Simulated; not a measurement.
# Cr2GdB2, PBE: a self-consistent calculation at fixed positions

Program: an electronic-structure code (development build), plane waves with its own PAW datasets. The cell is a known structure type with other elements put in, at an estimated volume. It was generated, and needn't be a real material.

## Input

Lengths are in Å, energies in eV and positions fractional. Keys for the starting density, mixing and convergence are left out.

```yaml
crystal:
  lattice:
    - [0.0, 3.84163017, 0.0]
    - [3.84163017, 0.0, 0.0]
    - [1.92081559, 1.92081559, -4.6122006]
  atoms:
    - { symbol: Cr, position: [0.75, 0.25, 0.5], spin: 3.0 }
    - { symbol: Cr, position: [0.25, 0.75, 0.5], spin: -3.0 }
    - { symbol: Gd, position: [0.0, 0.0, 0.0], spin: 7.0 }
    - { symbol: B, position: [0.375, 0.375, 0.25] }
    - { symbol: B, position: [0.625, 0.625, 0.75] }
kpoints:
  mp_grid: { grid: [5, 5, 4], shift: [0.5, 0.5, 0.0] }
magnetization:
  spin_polarized: true
scf:
  occupations: { method: methfessel_paxton, width: 0.0102 }
hamiltonian:
  pseudopotentials: { kind: paw }
  xc: pbe
basis:
  ecutwfc: 420
```

## Result

- Free energy: -16399.4977 eV per cell, -3279.8995 eV per atom (its zero depends on the PAW datasets)
- Energy extrapolated to zero smearing: -16399.4977 eV per cell
- Valence electrons: 52
- k-points at the start of the run: 33
- Spin: collinear
- Total spin moment of the cell: about 7.0 μB

Electrons near each atom are the smooth valence density's integral over a sphere (radii in Å: Cr 1.40, Gd 1.40, B 1.15). The spheres may overlap, only waves up to 11 Å⁻¹ are summed, and the values aren't ionic charges. The spin moments are the program's own, from other spheres that don't overlap.

| Atom | Electrons | Spin moment, μB |
|---|---|---|
| Cr 1 | 13.67 | 0.78 |
| Cr 2 | 13.67 | -0.84 |
| Gd 3 | 15.81 | 6.96 |
| B 4 | 2.75 | -0.01 |
| B 5 | 2.75 | -0.01 |

Long-wave Fourier components of the smooth valence density, as its integral over the cell times exp(-iG·r), in electrons:

| h k l | d, Å | Re | Im |
|---|---|---|---|
| 0 0 1 | 4.612 | -9.47 | 0.00 |
| 0 1 0 | 3.546 | 9.40 | 0.00 |
| 0 1 1 | 3.546 | 9.40 | 0.00 |
| 1 0 0 | 3.546 | 9.40 | 0.00 |
| 1 0 1 | 3.546 | 9.40 | 0.00 |
| 1 1 1 | 2.716 | -5.65 | 0.00 |
| 1 -1 0 | 2.716 | -5.65 | 0.00 |
| 0 1 2 | 2.401 | 9.63 | 0.00 |
| 1 0 2 | 2.401 | 9.63 | 0.00 |
| 0 1 -1 | 2.401 | 9.63 | 0.00 |
| 1 0 -1 | 2.401 | 9.63 | 0.00 |
| 1 1 0 | 2.341 | 23.4 | 0.00 |
| 1 1 2 | 2.341 | 23.4 | 0.00 |
| 1 -1 1 | 2.341 | 23.4 | 0.00 |

This state isn't known to be the ground state.
